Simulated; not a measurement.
# Bi3Y9Sb2, revPBE: a self-consistent calculation at fixed positions

Program: an electronic-structure code (development build), plane waves with its own PAW datasets. The cell is a known structure type with other elements put in, then strained and with its atoms displaced. It was generated, and needn't be a real material.

## Input

Lengths are in Å, energies in eV and positions fractional. Keys for the starting density, mixing and convergence are left out.

```yaml
crystal:
  lattice:
    - [3.462198, 6.228159, 0.09274]
    - [-3.772619, 6.407381, -0.114515]
    - [0.254733, -0.015452, 9.085013]
  atoms:
    - { symbol: Bi, position: [0.654946, 0.685884, 0.68242] }
    - { symbol: Bi, position: [0.337633, 0.3563, 0.311849] }
    - { symbol: Bi, position: [0.015189, 0.972823, 0.005778] }
    - { symbol: "Y", position: [0.511392, 0.98041, 0.999233] }
    - { symbol: "Y", position: [0.522397, 0.503689, 0.00157] }
    - { symbol: "Y", position: [0.974042, 0.535813, 0.98313] }
    - { symbol: Sb, position: [0.653541, 0.669009, 0.197211] }
    - { symbol: Sb, position: [0.340233, 0.316058, 0.818375] }
    - { symbol: "Y", position: [0.155435, 0.719324, 0.663314] }
    - { symbol: "Y", position: [0.17996, 0.144473, 0.639027] }
    - { symbol: "Y", position: [0.696069, 0.175372, 0.647692] }
    - { symbol: "Y", position: [0.851454, 0.285442, 0.359199] }
    - { symbol: "Y", position: [0.271457, 0.876795, 0.356323] }
    - { symbol: "Y", position: [0.836133, 0.868787, 0.358743] }
kpoints:
  mp_grid: { grid: [3, 3, 2], shift: [0.5, 0.0, 0.0] }
magnetization:
  spin_polarized: false
scf:
  occupations: { method: fermi_dirac }
  lower_state_search: "off"
hamiltonian:
  pseudopotentials: { kind: paw }
  xc: revpbe
basis:
  ecutwfc: 420
```

## Result

- Free energy: -84887.1355 eV per cell, -6063.3668 eV per atom (its zero depends on the PAW datasets)
- Energy extrapolated to zero smearing: -84886.8952 eV per cell
- Valence electrons: 174
- k-points at the start of the run: 10
- Spin: not polarised

Electrons near each atom are the smooth valence density's integral over a sphere (radii in Å: Bi 1.40, Y 1.40, Sb 1.40). The spheres may overlap, only waves up to 11 Å⁻¹ are summed, and the values aren't ionic charges.

| Atom | Electrons |
|---|---|
| Bi 1 | 12.84 |
| Bi 2 | 12.80 |
| Bi 3 | 12.83 |
| Y 4 | 8.99 |
| Y 5 | 9.04 |
| Y 6 | 9.07 |
| Sb 7 | 13.72 |
| Sb 8 | 13.71 |
| Y 9 | 8.90 |
| Y 10 | 9.04 |
| Y 11 | 9.05 |
| Y 12 | 8.99 |
| Y 13 | 9.09 |
| Y 14 | 8.97 |

Long-wave Fourier components of the smooth valence density, as its integral over the cell times exp(-iG·r), in electrons:

| h k l | d, Å | Re | Im |
|---|---|---|---|
| 0 0 1 | 9.074 | 6.76 | 0.66 |
| 0 1 0 | 6.404 | -2.29 | 4.51 |
| 1 1 0 | 6.312 | -3.39 | -0.63 |
| 1 0 0 | 6.138 | -9.88 | 0.46 |
| 0 1 -1 | 5.362 | -15.7 | 4.61 |
| 1 0 1 | 5.200 | 5.49 | -0.21 |
| 1 1 -1 | 5.185 | 2.43 | 5.51 |
| 1 1 1 | 5.178 | -14.6 | -2.74 |
| 0 1 1 | 5.111 | 2.24 | 5.52 |
| 1 0 -1 | 4.976 | -14.5 | 1.77 |
| 0 0 2 | 4.537 | -10.1 | 2.64 |
| 0 1 -2 | 3.794 | -2.66 | 2.98 |
| 1 0 2 | 3.734 | 30.6 | 5.30 |
| 1 2 0 | 3.716 | 32.1 | -2.40 |

This state isn't known to be the ground state.
